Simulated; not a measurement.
# Br4, a composed functional: a self-consistent calculation at fixed positions

Program: an electronic-structure code (development build), plane waves with its own PAW datasets. The cell is a known structure type with other elements put in, at an estimated volume. It was generated, and needn't be a real material.

## Input

Lengths are in Å, energies in eV and positions fractional. Keys for the starting density, mixing and convergence are left out.

```yaml
crystal:
  lattice:
    - [-3.2608, 0.0, 2.341087]
    - [0.0, -8.632759, 0.0]
    - [3.2608, 0.0, 2.341087]
  atoms:
    - { symbol: Br, position: [0.13, 0.9, 0.13] }
    - { symbol: Br, position: [0.63, 0.6, 0.63] }
    - { symbol: Br, position: [0.87, 0.1, 0.87] }
    - { symbol: Br, position: [0.37, 0.4, 0.37] }
kpoints:
  mp_grid: { grid: [3, 1, 3], shift: [0, 0, 0] }
magnetization:
  spin_polarized: false
scf:
  occupations: { method: cold, width: 0.0643 }
hamiltonian:
  pseudopotentials: { kind: paw }
  xc:
    exchange: pbe
    correlation: pbe
    exx: [{ coeff: 0.172, omega: 0.477 }, { coeff: 0.094 }]
basis:
  ecutwfc: 420
```

## Result

The hybrid ran on the mesh above. Its free energy and density were then corrected to a 5×2×5 mesh, by adding the change that a PBE run showed between the two meshes.

- Free energy: -11136.4623 eV per cell, -2784.1156 eV per atom (its zero depends on the PAW datasets)
- Valence electrons: 28
- k-points at the start of the run: 4
- Spin: not polarised

Electrons near each atom are the smooth valence density's integral over a sphere (radii in Å: Br 1.40). The spheres may overlap, only waves up to 11 Å⁻¹ are summed, and the values aren't ionic charges.

| Atom | Electrons |
|---|---|
| Br 1 | 6.23 |
| Br 2 | 6.23 |
| Br 3 | 6.23 |
| Br 4 | 6.23 |

Long-wave Fourier components of the smooth valence density, as its integral over the cell times exp(-iG·r), in electrons:

| h k l | d, Å | Re | Im |
|---|---|---|---|
| 0 2 0 | 4.316 | 5.60 | 0.00 |
| 1 1 0 | 3.481 | 7.72 | 0.00 |
| 1 -1 0 | 3.481 | 7.72 | 0.00 |
| 0 1 1 | 3.481 | 7.72 | 0.00 |
| 0 1 -1 | 3.481 | 7.72 | 0.00 |
| 1 0 -1 | 3.261 | 12.5 | 0.00 |
| 0 2 1 | 2.854 | 7.07 | 0.00 |
| 0 2 -1 | 2.854 | -7.07 | 0.00 |
| 1 2 0 | 2.854 | 7.07 | 0.00 |
| 1 -2 0 | 2.854 | -7.07 | 0.00 |
| 1 2 -1 | 2.602 | 2.63 | 0.00 |
| 1 -2 -1 | 2.602 | 2.63 | 0.00 |
| 1 0 1 | 2.341 | -0.21 | 0.00 |
| 0 3 1 | 2.295 | -1.64 | 0.00 |

This state isn't known to be the ground state.
